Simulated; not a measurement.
# Pr6Mg6Pt6, revPBE: a self-consistent calculation at fixed positions

Program: an electronic-structure code (development build), plane waves with its own PAW datasets. The cell is strained, with displaced atoms. It was generated, and needn't be a real material.

## Input

Lengths are in Å, energies in eV and positions fractional. Keys for the starting density, mixing and convergence are left out.

```yaml
crystal:
  lattice:
    - [7.431293, 0.005773, 0.056138]
    - [-3.710647, 6.603387, -0.142062]
    - [0.061584, -0.144396, 8.426676]
  atoms:
    - { symbol: Pr, position: [0.598509, 0.997029, 0.008326] }
    - { symbol: Pr, position: [0.562673, 0.990415, 0.510565] }
    - { symbol: Pr, position: [0.43294, 0.430388, 0.009044] }
    - { symbol: Pr, position: [0.399047, 0.414898, 0.506551] }
    - { symbol: Pr, position: [0.996634, 0.580135, 0.026963] }
    - { symbol: Pr, position: [0.974824, 0.594395, 0.488395] }
    - { symbol: Mg, position: [0.220912, 0.990539, 0.229527] }
    - { symbol: Mg, position: [0.248326, 0.986934, 0.729304] }
    - { symbol: Mg, position: [0.745534, 0.737341, 0.232822] }
    - { symbol: Mg, position: [0.805229, 0.768835, 0.727857] }
    - { symbol: Mg, position: [0.999345, 0.263944, 0.256031] }
    - { symbol: Mg, position: [0.022948, 0.247502, 0.75872] }
    - { symbol: Pt, position: [0.014188, 0.023404, 0.006458] }
    - { symbol: Pt, position: [0.006967, 0.988241, 0.514431] }
    - { symbol: Pt, position: [0.648063, 0.301863, 0.254979] }
    - { symbol: Pt, position: [0.664535, 0.306839, 0.763835] }
    - { symbol: Pt, position: [0.303176, 0.649332, 0.241853] }
    - { symbol: Pt, position: [0.373354, 0.679938, 0.783445] }
kpoints:
  mp_grid: { grid: [3, 3, 2], shift: [0.5, 0.0, 0.5] }
magnetization:
  spin_polarized: false
scf:
  occupations: { method: gaussian, width: 0.1315 }
  lower_state_search: "off"
hamiltonian:
  pseudopotentials: { kind: paw }
  xc: revpbe
basis:
  ecutwfc: 420
```

## Result

- Free energy: -128411.3763 eV per cell, -7133.9654 eV per atom (its zero depends on the PAW datasets)
- Energy extrapolated to zero smearing: -128410.9522 eV per cell
- Valence electrons: 246
- k-points at the start of the run: 9
- Spin: not polarised

Electrons near each atom are the smooth valence density's integral over a sphere (radii in Å: Pr 1.40, Mg 1.40, Pt 1.40). The spheres may overlap, only waves up to 11 Å⁻¹ are summed, and the values aren't ionic charges.

| Atom | Electrons |
|---|---|
| Pr 1 | 10.47 |
| Pr 2 | 10.41 |
| Pr 3 | 10.46 |
| Pr 4 | 10.39 |
| Pr 5 | 10.48 |
| Pr 6 | 10.47 |
| Mg 7 | 9.13 |
| Mg 8 | 9.13 |
| Mg 9 | 9.04 |
| Mg 10 | 9.17 |
| Mg 11 | 9.11 |
| Mg 12 | 9.03 |
| Pt 13 | 17.00 |
| Pt 14 | 17.06 |
| Pt 15 | 17.00 |
| Pt 16 | 16.93 |
| Pt 17 | 17.04 |
| Pt 18 | 16.96 |

Long-wave Fourier components of the smooth valence density, as its integral over the cell times exp(-iG·r), in electrons:

| h k l | d, Å | Re | Im |
|---|---|---|---|
| 0 0 1 | 8.422 | 5.12 | -2.40 |
| 0 1 0 | 6.603 | 7.06 | -0.75 |
| 1 0 0 | 6.481 | 4.87 | -2.27 |
| 1 -1 0 | 6.471 | 3.31 | -1.72 |
| 0 1 -1 | 5.286 | -2.55 | -9.33 |
| 1 -1 1 | 5.207 | -3.75 | 13.4 |
| 1 0 -1 | 5.146 | -0.57 | 3.17 |
| 1 0 1 | 5.127 | -5.33 | -4.89 |
| 0 1 1 | 5.112 | -3.73 | 6.37 |
| 1 -1 -1 | 5.059 | -0.50 | 3.00 |
| 0 0 2 | 4.211 | -26.0 | -7.90 |
| 1 1 0 | 3.791 | 43.3 | 0.51 |
| 1 -2 0 | 3.784 | 38.3 | -12.2 |
| 2 -1 0 | 3.715 | 50.6 | -7.57 |

This state isn't known to be the ground state.
